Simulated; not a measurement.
# Au2Tl2Cl8K4Sb4Se8, r2SCAN: a self-consistent calculation at fixed positions

Program: an electronic-structure code (development build), plane waves with its own PAW datasets. The cell is a stack of two films. It was generated, and needn't be a real material.

## Input

Lengths are in Å, energies in eV and positions fractional. Keys for the starting density, mixing and convergence are left out.

```yaml
crystal:
  lattice:
    - [6.516062, 0.045907, 0.061388]
    - [0.579642, -11.508513, -0.16126]
    - [0.104622, 0.160326, 11.23704]
  atoms:
    - { symbol: Au, position: [0.154361, 0.564476, 0.014746] }
    - { symbol: Au, position: [0.126206, 0.077406, 0.047733] }
    - { symbol: Tl, position: [0.649507, 0.825246, 0.054578] }
    - { symbol: Tl, position: [0.659152, 0.318034, 0.019752] }
    - { symbol: Cl, position: [0.859877, 0.578169, 0.13063] }
    - { symbol: Cl, position: [0.762523, 0.788437, 0.318629] }
    - { symbol: Cl, position: [0.785462, 0.307289, 0.303671] }
    - { symbol: Cl, position: [0.836288, 0.090296, 0.1361] }
    - { symbol: Cl, position: [0.32425, 0.612449, 0.20833] }
    - { symbol: Cl, position: [0.16871, 0.894621, 0.106164] }
    - { symbol: Cl, position: [0.302751, 0.265752, 0.273678] }
    - { symbol: Cl, position: [0.482427, 0.989561, 0.358398] }
    - { symbol: K, position: [0.708459, 0.621447, 0.864541] }
    - { symbol: K, position: [0.236271, 0.80285, 0.806798] }
    - { symbol: Sb, position: [0.656358, 0.892474, 0.592686] }
    - { symbol: Sb, position: [0.010156, 0.645811, 0.506694] }
    - { symbol: K, position: [0.502744, 0.395848, 0.605292] }
    - { symbol: K, position: [0.147613, 0.10851, 0.53022] }
    - { symbol: Sb, position: [0.724515, 0.16759, 0.835606] }
    - { symbol: Sb, position: [0.169041, 0.300209, 0.84113] }
    - { symbol: Se, position: [0.618812, 0.116331, 0.619673] }
    - { symbol: Se, position: [0.983093, 0.390486, 0.498849] }
    - { symbol: Se, position: [0.775724, 0.358144, 0.847716] }
    - { symbol: Se, position: [0.112773, 0.094343, 0.807274] }
    - { symbol: Se, position: [0.667275, 0.888111, 0.821493] }
    - { symbol: Se, position: [0.219882, 0.50551, 0.833941] }
    - { symbol: Se, position: [0.606888, 0.699911, 0.563686] }
    - { symbol: Se, position: [0.99003, 0.861997, 0.527564] }
kpoints:
  mp_grid: { grid: [3, 2, 2], shift: [0.0, 0.0, 0.5] }
magnetization:
  spin_polarized: false
scf:
  occupations: { method: cold, width: 0.0107 }
  lower_state_search: "off"
hamiltonian:
  pseudopotentials: { kind: paw }
  xc: r2scan
basis:
  ecutwfc: 500
```

## Result

- Free energy: -133904.7486 eV per cell, -4782.3125 eV per atom (its zero depends on the PAW datasets)
- Energy extrapolated to zero smearing: -133904.7488 eV per cell
- Valence electrons: 344
- k-points at the start of the run: 6
- Spin: not polarised

Electrons near each atom are the smooth valence density's integral over a sphere (radii in Å: Au 1.40, Tl 1.40, Cl 1.28, K 1.40, Sb 1.40, Se 1.40). The spheres may overlap, only waves up to 11 Å⁻¹ are summed, and the values aren't ionic charges.

| Atom | Electrons |
|---|---|
| Au 1 | 18.13 |
| Au 2 | 18.05 |
| Tl 3 | 11.16 |
| Tl 4 | 11.61 |
| Cl 5 | 6.25 |
| Cl 6 | 6.11 |
| Cl 7 | 5.97 |
| Cl 8 | 6.40 |
| Cl 9 | 6.12 |
| Cl 10 | 6.27 |
| Cl 11 | 6.04 |
| Cl 12 | 6.07 |
| K 13 | 7.86 |
| K 14 | 7.83 |
| Sb 15 | 13.41 |
| Sb 16 | 12.86 |
| K 17 | 7.82 |
| K 18 | 7.85 |
| Sb 19 | 13.37 |
| Sb 20 | 13.23 |
| Se 21 | 15.05 |
| Se 22 | 14.73 |
| Se 23 | 15.86 |
| Se 24 | 15.16 |
| Se 25 | 15.13 |
| Se 26 | 15.58 |
| Se 27 | 15.23 |
| Se 28 | 15.33 |

Long-wave Fourier components of the smooth valence density, as its integral over the cell times exp(-iG·r), in electrons:

| h k l | d, Å | Re | Im |
|---|---|---|---|
| 0 1 0 | 11.509 | 10.9 | -5.75 |
| 0 0 1 | 11.232 | 20.0 | 69.3 |
| 0 1 -1 | 8.156 | -27.9 | -32.1 |
| 0 1 1 | 7.926 | 4.96 | -20.2 |
| 1 0 0 | 6.509 | 31.3 | 26.7 |
| 1 1 0 | 5.775 | -22.2 | 6.04 |
| 0 2 0 | 5.754 | -3.74 | 2.43 |
| 1 0 1 | 5.681 | -6.74 | -30.3 |
| 0 0 2 | 5.616 | 42.5 | 3.42 |
| 1 0 -1 | 5.583 | 21.1 | -17.7 |
| 1 -1 0 | 5.563 | -3.86 | 31.1 |
| 0 2 -1 | 5.182 | 25.7 | -17.5 |
| 1 1 1 | 5.143 | 23.6 | -14.1 |
| 1 1 -1 | 5.129 | 34.8 | -9.04 |

This state isn't known to be the ground state.
